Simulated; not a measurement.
# Ti2O6Ba2, r2SCAN: a self-consistent calculation at fixed positions

Program: an electronic-structure code (development build), plane waves with its own PAW datasets. The cell matches entry 1525437 of the Crystallography Open Database, at 0.972 times its volume per atom.

## Input

Lengths are in Å, energies in eV and positions fractional. Keys for the starting density, mixing and convergence are left out.

```yaml
crystal:
  lattice:
    - [7.90702368, 0.0, 0.0]
    - [0.0, 3.95351184, 0.0]
    - [0.0, 0.0, 3.98669301]
  atoms:
    - { symbol: Ti, position: [0.25, 0.5, 0.51] }
    - { symbol: Ti, position: [0.75, 0.5, 0.51] }
    - { symbol: O, position: [0.25, 0.0, 0.479] }
    - { symbol: O, position: [0.75, 0.0, 0.479] }
    - { symbol: O, position: [0.0, 0.5, 0.479] }
    - { symbol: O, position: [0.5, 0.5, 0.479] }
    - { symbol: O, position: [0.25, 0.5, 0.978] }
    - { symbol: O, position: [0.75, 0.5, 0.978] }
    - { symbol: Ba, position: [0.0, 0.0, 0.0] }
    - { symbol: Ba, position: [0.5, 0.0, 0.0] }
kpoints:
  mp_grid: { grid: [3, 5, 5], shift: [0.5, 0.0, 0.0] }
magnetization:
  spin_polarized: false
scf:
  occupations: { method: cold, width: 0.1175 }
hamiltonian:
  pseudopotentials: { kind: paw }
  xc: r2scan
basis:
  ecutwfc: 500
```

## Result

- Free energy: -20367.5575 eV per cell, -2036.7557 eV per atom (its zero depends on the PAW datasets)
- Energy extrapolated to zero smearing: -20367.5575 eV per cell
- Valence electrons: 80
- k-points at the start of the run: 18
- Spin: not polarised

Electrons near each atom are the smooth valence density's integral over a sphere (radii in Å: Ti 1.40, O 0.95, Ba 1.40). The spheres may overlap, only waves up to 11 Å⁻¹ are summed, and the values aren't ionic charges.

| Atom | Electrons |
|---|---|
| Ti 1 | 11.86 |
| Ti 2 | 11.86 |
| O 3 | 5.76 |
| O 4 | 5.76 |
| O 5 | 5.76 |
| O 6 | 5.76 |
| O 7 | 5.77 |
| O 8 | 5.77 |
| Ba 9 | 7.46 |
| Ba 10 | 7.46 |

Long-wave Fourier components of the smooth valence density, as its integral over the cell times exp(-iG·r), in electrons:

| h k l | d, Å | Re | Im |
|---|---|---|---|
| 0 0 1 | 3.987 | -17.0 | -0.18 |
| 0 1 0 | 3.954 | -17.0 | 0.00 |
| 2 0 0 | 3.954 | -17.0 | 0.00 |
| 0 1 1 | 2.807 | 10.9 | -2.10 |
| 0 1 -1 | 2.807 | 10.9 | 2.10 |
| 2 0 1 | 2.807 | 10.9 | -2.10 |
| 2 0 -1 | 2.807 | 10.9 | 2.10 |
| 2 1 0 | 2.796 | 10.7 | 0.00 |
| 2 -1 0 | 2.796 | 10.7 | 0.00 |
| 2 1 1 | 2.289 | 13.8 | 3.66 |
| 2 1 -1 | 2.289 | 13.8 | -3.66 |
| 2 -1 1 | 2.289 | 13.8 | 3.66 |
| 2 -1 -1 | 2.289 | 13.8 | -3.66 |
| 0 0 2 | 1.993 | 28.8 | 3.72 |

This state isn't known to be the ground state.
